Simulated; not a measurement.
# Al2Fe2N6, PBE: a self-consistent calculation at fixed positions

Program: an electronic-structure code (development build), plane waves with its own PAW datasets. The cell is a known structure type with other elements put in, then strained and with its atoms displaced. It was generated, and needn't be a real material.

## Input

Lengths are in Å, energies in eV and positions fractional. Keys for the starting density, mixing and convergence are left out.

```yaml
crystal:
  lattice:
    - [3.243832, 0.025609, -0.06755]
    - [-1.599738, 2.797869, -0.015191]
    - [-0.247197, -0.206908, 11.697399]
  atoms:
    - { symbol: Al, position: [0.001426, 0.977066, 0.000151] }
    - { symbol: Al, position: [0.977117, 0.949023, 0.493369] }
    - { symbol: Fe, position: [0.733745, 0.345794, 0.255392] }
    - { symbol: Fe, position: [0.334186, 0.663432, 0.748923] }
    - { symbol: "N", position: [0.680434, 0.344346, 0.0819] }
    - { symbol: "N", position: [0.33163, 0.661005, 0.582011] }
    - { symbol: "N", position: [0.667822, 0.332221, 0.410709] }
    - { symbol: "N", position: [0.33274, 0.677102, 0.917481] }
    - { symbol: "N", position: [0.987686, 0.991592, 0.245856] }
    - { symbol: "N", position: [0.01217, 0.026036, 0.750897] }
kpoints:
  mp_grid: { grid: [6, 6, 2], shift: [0.5, 0.0, 0.0] }
magnetization:
  spin_polarized: false
scf:
  occupations: { method: fermi_dirac }
  lower_state_search: "off"
hamiltonian:
  pseudopotentials: { kind: paw }
  xc: pbe
basis:
  ecutwfc: 420
```

## Result

- Free energy: -12337.0854 eV per cell, -1233.7085 eV per atom (its zero depends on the PAW datasets)
- Energy extrapolated to zero smearing: -12336.9522 eV per cell
- Valence electrons: 68
- k-points at the start of the run: 36
- Spin: not polarised

Electrons near each atom are the smooth valence density's integral over a sphere (radii in Å: Al 1.40, Fe 1.40, N 1.02). The spheres may overlap, only waves up to 11 Å⁻¹ are summed, and the values aren't ionic charges.

| Atom | Electrons |
|---|---|
| Al 1 | 2.60 |
| Al 2 | 2.56 |
| Fe 3 | 17.07 |
| Fe 4 | 16.78 |
| N 5 | 4.72 |
| N 6 | 4.73 |
| N 7 | 4.85 |
| N 8 | 4.74 |
| N 9 | 4.87 |
| N 10 | 4.79 |

Long-wave Fourier components of the smooth valence density, as its integral over the cell times exp(-iG·r), in electrons:

| h k l | d, Å | Re | Im |
|---|---|---|---|
| 0 0 1 | 11.684 | -0.36 | -0.28 |
| 0 0 2 | 5.842 | -24.8 | 0.94 |
| 0 0 3 | 3.895 | 1.72 | -0.17 |
| 0 0 4 | 2.921 | 22.6 | -1.24 |
| 1 0 0 | 2.826 | -5.87 | 1.66 |
| 0 1 0 | 2.809 | -11.5 | 0.33 |
| 1 -1 0 | 2.790 | -13.3 | 2.70 |
| 1 0 -1 | 2.781 | -25.9 | 4.23 |
| 0 1 -1 | 2.753 | 23.2 | -0.25 |
| 1 -1 -1 | 2.725 | 22.0 | -3.06 |
| 1 0 1 | 2.713 | 26.1 | -4.56 |
| 0 1 1 | 2.710 | -22.2 | 1.01 |
| 1 -1 1 | 2.702 | -21.5 | 3.06 |
| 1 0 -2 | 2.599 | -1.08 | -1.07 |

This state isn't known to be the ground state.
